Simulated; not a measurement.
# Sm3Pd3Hg3, PBE +U: a self-consistent calculation at fixed positions

Program: an electronic-structure code (development build), plane waves with its own PAW datasets. The cell is strained, with displaced atoms. It was generated, and needn't be a real material.

## Input

Lengths are in Å, energies in eV and positions fractional. Keys for the starting density, mixing and convergence are left out.

```yaml
crystal:
  lattice:
    - [3.823643, 6.537788, 0.035965]
    - [-3.81131, 6.530668, -0.063431]
    - [0.049692, -0.007928, 3.72931]
  atoms:
    - { symbol: Sm, position: [0.627046, 0.345162, 0.469801], spin: 5.0 }
    - { symbol: Sm, position: [0.408356, 0.993802, 0.513517], spin: 5.0 }
    - { symbol: Sm, position: [0.00907, 0.607418, 0.458088], spin: 5.0 }
    - { symbol: Pd, position: [0.049834, 0.950955, 0.485181], spin: 1.0 }
    - { symbol: Pd, position: [0.341433, 0.317409, 0.040346], spin: 1.0 }
    - { symbol: Pd, position: [0.613934, 0.681613, 0.94391], spin: 1.0 }
    - { symbol: Hg, position: [0.267414, 0.713717, 0.046914] }
    - { symbol: Hg, position: [0.749196, 0.93929, 0.986206] }
    - { symbol: Hg, position: [0.00892, 0.30293, 0.962112] }
kpoints:
  mp_grid: { grid: [3, 3, 5], shift: [0.0, 0.0, 0.0] }
magnetization:
  spin_polarized: true
scf:
  occupations: { method: fermi_dirac, width: 0.0861 }
hamiltonian:
  pseudopotentials: { kind: paw }
  xc: pbe
  hubbard:
    projectors: all-electron-ortho-atomic
    sites:
      - { species: Pd, l: d, u_eff: 0.95 }
      - { species: Sm, l: f, u_eff: 3.51 }
basis:
  ecutwfc: 420
```

## Result

- Free energy: -87092.6598 eV per cell, -9676.9622 eV per atom (its zero depends on the PAW datasets)
- Energy extrapolated to zero smearing: -87092.6075 eV per cell
- Valence electrons: 162
- k-points at the start of the run: 23
- Spin: collinear
- Total spin moment of the cell: about 18.1 μB

Electrons near each atom are the smooth valence density's integral over a sphere (radii in Å: Sm 1.40, Pd 1.40, Hg 1.40). The spheres may overlap, only waves up to 11 Å⁻¹ are summed, and the values aren't ionic charges. The spin moments are the program's own, from other spheres that don't overlap.

| Atom | Electrons | Spin moment, μB |
|---|---|---|
| Sm 1 | 13.87 | 5.71 |
| Sm 2 | 13.99 | 5.64 |
| Sm 3 | 14.02 | 5.68 |
| Pd 4 | 17.53 | -0.02 |
| Pd 5 | 17.53 | -0.03 |
| Pd 6 | 17.53 | -0.03 |
| Hg 7 | 18.98 | 0.00 |
| Hg 8 | 18.81 | 0.01 |
| Hg 9 | 18.75 | 0.01 |

Long-wave Fourier components of the smooth valence density, as its integral over the cell times exp(-iG·r), in electrons:

| h k l | d, Å | Re | Im |
|---|---|---|---|
| 1 0 0 | 6.597 | 2.80 | -7.37 |
| 0 1 0 | 6.585 | 4.05 | 9.90 |
| 1 1 0 | 6.534 | -0.81 | 3.75 |
| 1 -1 0 | 3.817 | 4.59 | 6.31 |
| 2 1 0 | 3.787 | 6.15 | -6.88 |
| 1 2 0 | 3.780 | 2.69 | 15.5 |
| 0 0 1 | 3.728 | 23.9 | -3.37 |
| 2 0 0 | 3.298 | 6.79 | -8.96 |
| 0 2 0 | 3.293 | -11.1 | 19.1 |
| 0 1 -1 | 3.280 | -13.5 | -0.47 |
| 1 0 1 | 3.275 | -19.5 | -0.74 |
| 2 2 0 | 3.267 | 3.92 | 1.25 |
| 1 1 -1 | 3.244 | -25.5 | 5.22 |
| 1 1 1 | 3.232 | -2.63 | -8.18 |

This state isn't known to be the ground state. An open f shell has many self-consistent states, and a run often ends in a higher one.
